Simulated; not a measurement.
# Si2Al2La, HSE06: a self-consistent calculation at fixed positions

Program: an electronic-structure code (development build), plane waves with its own PAW datasets. The cell is a known structure type with other elements put in, then strained and with its atoms displaced. It was generated, and needn't be a real material.

## Input

Lengths are in Å, energies in eV and positions fractional. Keys for the starting density, mixing and convergence are left out.

```yaml
crystal:
  lattice:
    - [4.23608, -0.013485, 0.100804]
    - [-2.129718, 3.707177, -0.055003]
    - [0.158138, -0.008335, 6.614176]
  atoms:
    - { symbol: Si, position: [0.310142, 0.645927, 0.248492] }
    - { symbol: Si, position: [0.695824, 0.344972, 0.730538] }
    - { symbol: Al, position: [0.321306, 0.665894, 0.648426] }
    - { symbol: Al, position: [0.686783, 0.305928, 0.358042] }
    - { symbol: La, position: [0.993826, 0.990759, 0.99711] }
kpoints:
  mp_grid: { grid: [3, 3, 2], shift: [0, 0, 0] }
magnetization:
  spin_polarized: false
scf:
  occupations: { method: gaussian, width: 0.1938 }
hamiltonian:
  pseudopotentials: { kind: paw }
  xc: hse06
basis:
  ecutwfc: 420
```

## Result

The hybrid ran on the mesh above. Its free energy and density were then corrected to a 5×5×3 mesh, by adding the change that a PBE run showed between the two meshes.

- Free energy: -8604.5626 eV per cell, -1720.9125 eV per atom (its zero depends on the PAW datasets)
- Valence electrons: 25
- k-points at the start of the run: 10
- Spin: not polarised

Electrons near each atom are the smooth valence density's integral over a sphere (radii in Å: Si 1.40, Al 1.40, La 1.40). The spheres may overlap, only waves up to 11 Å⁻¹ are summed, and the values aren't ionic charges.

| Atom | Electrons |
|---|---|
| Si 1 | 3.53 |
| Si 2 | 3.59 |
| Al 3 | 2.16 |
| Al 4 | 2.18 |
| La 5 | 8.28 |

Long-wave Fourier components of the smooth valence density, as its integral over the cell times exp(-iG·r), in electrons:

| h k l | d, Å | Re | Im |
|---|---|---|---|
| 0 0 1 | 6.609 | 5.67 | 0.18 |
| 0 1 0 | 3.700 | 2.47 | 0.18 |
| 1 -1 0 | 3.684 | 2.13 | 0.13 |
| 1 0 0 | 3.664 | 3.36 | 0.26 |
| 0 0 2 | 3.304 | 1.46 | -0.20 |
| 1 -1 1 | 3.278 | 6.78 | 0.09 |
| 1 0 1 | 3.260 | 3.21 | 0.07 |
| 0 1 -1 | 3.232 | 3.60 | 0.41 |
| 0 1 1 | 3.226 | 6.12 | 0.52 |
| 1 -1 -1 | 3.161 | 3.44 | -0.01 |
| 1 0 -1 | 3.151 | 6.11 | -0.13 |
| 1 -1 2 | 2.514 | 3.53 | 0.04 |
| 1 0 2 | 2.504 | 3.06 | 0.29 |
| 0 1 -2 | 2.467 | 3.23 | -0.06 |

This state isn't known to be the ground state.
